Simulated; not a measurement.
# SnSe4Cu2Hg, r2SCAN: a self-consistent calculation at fixed positions

Program: an electronic-structure code (development build), plane waves with its own PAW datasets. The cell is strained, with displaced atoms. It was generated, and needn't be a real material.

## Input

Lengths are in Å, energies in eV and positions fractional. Keys for the starting density, mixing and convergence are left out.

```yaml
crystal:
  lattice:
    - [0.01163, 5.717079, -0.009393]
    - [5.713989, 0.01163, -0.007762]
    - [2.870412, 2.873554, -5.598501]
  atoms:
    - { symbol: Sn, position: [0.509821, 0.501298, 0.000641] }
    - { symbol: Se, position: [0.314764, 0.410326, 0.809242] }
    - { symbol: Se, position: [0.591853, 0.115493, 0.287522] }
    - { symbol: Se, position: [0.86286, 0.850399, 0.692917] }
    - { symbol: Se, position: [0.123122, 0.576094, 0.278312] }
    - { symbol: Cu, position: [0.699655, 0.270759, 0.491394] }
    - { symbol: Cu, position: [0.245258, 0.710327, 0.52207] }
    - { symbol: Hg, position: [0.998024, 0.965976, 0.015659] }
kpoints:
  mp_grid: { grid: [4, 4, 3], shift: [0.5, 0.5, 0.5] }
magnetization:
  spin_polarized: false
scf:
  occupations: { method: fermi_dirac }
  lower_state_search: "off"
hamiltonian:
  pseudopotentials: { kind: paw }
  xc: r2scan
basis:
  ecutwfc: 500
```

## Result

- Free energy: -55041.7854 eV per cell, -6880.2232 eV per atom (its zero depends on the PAW datasets)
- Energy extrapolated to zero smearing: -55041.7841 eV per cell
- Valence electrons: 136
- k-points at the start of the run: 24
- Spin: not polarised

Electrons near each atom are the smooth valence density's integral over a sphere (radii in Å: Sn 1.40, Se 1.40, Cu 1.40, Hg 1.40). The spheres may overlap, only waves up to 11 Å⁻¹ are summed, and the values aren't ionic charges.

| Atom | Electrons |
|---|---|
| Sn 1 | 12.70 |
| Se 2 | 15.47 |
| Se 3 | 15.26 |
| Se 4 | 15.24 |
| Se 5 | 15.27 |
| Cu 6 | 18.53 |
| Cu 7 | 18.80 |
| Hg 8 | 18.61 |

Long-wave Fourier components of the smooth valence density, as the integral over the cell of the density times exp(-iG·r), in electrons:

| h k l | d, Å | Re | Im |
|---|---|---|---|
| 0 0 1 | 5.590 | -11.7 | -1.50 |
| 1 0 1 | 5.097 | 9.26 | -3.13 |
| 0 1 1 | 5.093 | -4.95 | -4.70 |
| 1 0 0 | 5.083 | 2.60 | -4.28 |
| 0 1 0 | 5.082 | -6.71 | 4.20 |
| 1 1 1 | 4.050 | -4.67 | -7.10 |
| 1 -1 0 | 4.033 | -7.33 | 0.98 |
| 1 1 2 | 3.286 | 51.9 | -35.0 |
| 1 1 0 | 3.273 | 40.0 | 54.0 |
| 1 -1 1 | 3.271 | 49.3 | 41.5 |
| 1 -1 -1 | 3.270 | 58.5 | -36.2 |
| 1 0 2 | 3.127 | 5.66 | -8.91 |
| 0 1 2 | 3.125 | 20.0 | -10.7 |
| 0 1 -1 | 3.118 | 11.5 | 1.35 |

This state isn't known to be the ground state.
